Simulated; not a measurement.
# H3MgK, PBEsol: a self-consistent calculation at fixed positions

Program: an electronic-structure code (development build), plane waves with its own PAW datasets. The cell is strained, with displaced atoms. It was generated, and needn't be a real material.

## Input

Lengths are in Å, energies in eV and positions fractional. Keys for the starting density, mixing and convergence are left out.

```yaml
crystal:
  lattice:
    - [4.001388, -0.119619, 0.040465]
    - [-0.119619, 4.109917, -0.025223]
    - [0.040465, -0.025223, 4.224433]
  atoms:
    - { symbol: H, position: [0.975801, 0.498695, 0.471562] }
    - { symbol: H, position: [0.483745, 0.989985, 0.533658] }
    - { symbol: H, position: [0.563459, 0.517455, 0.010431] }
    - { symbol: Mg, position: [0.48314, 0.503806, 0.417838] }
    - { symbol: K, position: [0.029598, 0.960419, 0.99582] }
kpoints:
  mp_grid: { grid: [5, 5, 4], shift: [0.0, 0.0, 0.5] }
magnetization:
  spin_polarized: false
scf:
  occupations: { method: cold, width: 0.0923 }
  lower_state_search: "off"
hamiltonian:
  pseudopotentials: { kind: paw }
  xc: pbesol
basis:
  ecutwfc: 420
```

## Result

- Free energy: -3475.9310 eV per cell, -695.1862 eV per atom (its zero depends on the PAW datasets)
- Energy extrapolated to zero smearing: -3475.9310 eV per cell
- Valence electrons: 22
- k-points at the start of the run: 50
- Spin: not polarised

Electrons near each atom are the smooth valence density's integral over a sphere (radii in Å: H 0.66, Mg 1.40, K 1.40). The spheres may overlap, only waves up to 11 Å⁻¹ are summed, and the values aren't ionic charges.

| Atom | Electrons |
|---|---|
| H 1 | 0.64 |
| H 2 | 0.62 |
| H 3 | 0.66 |
| Mg 4 | 9.01 |
| K 5 | 7.86 |

Long-wave Fourier components of the smooth valence density, as its integral over the cell times exp(-iG·r), in electrons:

| h k l | d, Å | Re | Im |
|---|---|---|---|
| 0 0 1 | 4.224 | -1.45 | -3.87 |
| 0 1 0 | 4.104 | -2.75 | 1.92 |
| 1 0 0 | 3.996 | -2.57 | -1.58 |
| 0 1 -1 | 2.960 | 10.1 | -2.88 |
| 1 -1 0 | 2.951 | 10.7 | -1.54 |
| 1 0 1 | 2.931 | 9.86 | 3.35 |
| 0 1 1 | 2.927 | 10.1 | 5.07 |
| 1 0 -1 | 2.875 | 10.3 | -3.33 |
| 1 1 0 | 2.782 | 10.7 | 0.24 |
| 1 -1 1 | 2.445 | 0.43 | -5.64 |
| 1 -1 -1 | 2.394 | -0.52 | 0.67 |
| 1 1 1 | 2.330 | 0.24 | -3.38 |
| 1 1 -1 | 2.317 | -0.22 | 2.76 |
| 0 0 2 | 2.112 | 7.78 | 5.20 |

This state isn't known to be the ground state.
